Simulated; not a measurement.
# La4Pb2Pt4, PBE with spin-orbit coupling: a self-consistent calculation at fixed positions

Program: an electronic-structure code (development build), plane waves with its own PAW datasets. The cell is a known structure type with other elements put in, at an estimated volume. It was generated, and needn't be a real material.

## Input

Lengths are in Å, energies in eV and positions fractional. Keys for the starting density, mixing and convergence are left out.

```yaml
crystal:
  lattice:
    - [8.003907, 0.0, 0.0]
    - [0.0, 8.003907, 0.0]
    - [0.0, 0.0, 3.730674]
  atoms:
    - { symbol: La, position: [0.1716, 0.6716, 0.5] }
    - { symbol: La, position: [0.3284, 0.1716, 0.5] }
    - { symbol: La, position: [0.8284, 0.3284, 0.5] }
    - { symbol: La, position: [0.6716, 0.8284, 0.5] }
    - { symbol: Pb, position: [0.0, 0.0, 0.0] }
    - { symbol: Pb, position: [0.5, 0.5, 0.0] }
    - { symbol: Pt, position: [0.3706, 0.8706, 0.0] }
    - { symbol: Pt, position: [0.1294, 0.3706, 0.0] }
    - { symbol: Pt, position: [0.6294, 0.1294, 0.0] }
    - { symbol: Pt, position: [0.8706, 0.6294, 0.0] }
kpoints:
  mp_grid: { grid: [3, 3, 5], shift: [0.0, 0.0, 0.5] }
magnetization:
  noncollinear: true
  spin_orbit: true
scf:
  occupations: { method: fermi_dirac, width: 0.0134 }
hamiltonian:
  pseudopotentials: { kind: paw_fr }
  xc: pbe
basis:
  ecutwfc: 420
```

## Result

- Free energy: -99152.1120 eV per cell, -9915.2112 eV per atom (its zero depends on the PAW datasets)
- Energy extrapolated to zero smearing: -99152.1095 eV per cell
- Valence electrons: 144
- k-points at the start of the run: 9
- Spin: spinor wavefunctions, with every site's spin moment under 0.01 μB

Electrons near each atom are the smooth valence density's integral over a sphere (radii in Å: La 1.40, Pb 1.40, Pt 1.40). The spheres may overlap, only waves up to 11 Å⁻¹ are summed, and the values aren't ionic charges.

| Atom | Electrons |
|---|---|
| La 1 | 8.33 |
| La 2 | 8.33 |
| La 3 | 8.33 |
| La 4 | 8.33 |
| Pb 5 | 12.12 |
| Pb 6 | 12.12 |
| Pt 7 | 17.05 |
| Pt 8 | 17.05 |
| Pt 9 | 17.05 |
| Pt 10 | 17.05 |

Long-wave Fourier components of the smooth valence density, as its integral over the cell times exp(-iG·r), in electrons:

| h k l | d, Å | Re | Im |
|---|---|---|---|
| 1 1 0 | 5.660 | -13.5 | 0.00 |
| 1 -1 0 | 5.660 | -13.5 | 0.00 |
| 0 2 0 | 4.002 | 2.96 | 0.00 |
| 2 0 0 | 4.002 | 2.96 | 0.00 |
| 0 0 1 | 3.731 | 47.9 | 0.00 |
| 1 2 0 | 3.579 | 21.1 | 0.00 |
| 1 -2 0 | 3.579 | -21.1 | 0.00 |
| 2 1 0 | 3.579 | -21.1 | 0.00 |
| 2 -1 0 | 3.579 | 21.1 | 0.00 |
| 1 1 1 | 3.115 | -1.85 | 0.00 |
| 1 1 -1 | 3.115 | -1.85 | 0.00 |
| 1 -1 1 | 3.115 | -1.85 | 0.00 |
| 1 -1 -1 | 3.115 | -1.85 | 0.00 |
| 2 2 0 | 2.830 | 18.6 | 0.00 |

This state isn't known to be the ground state.
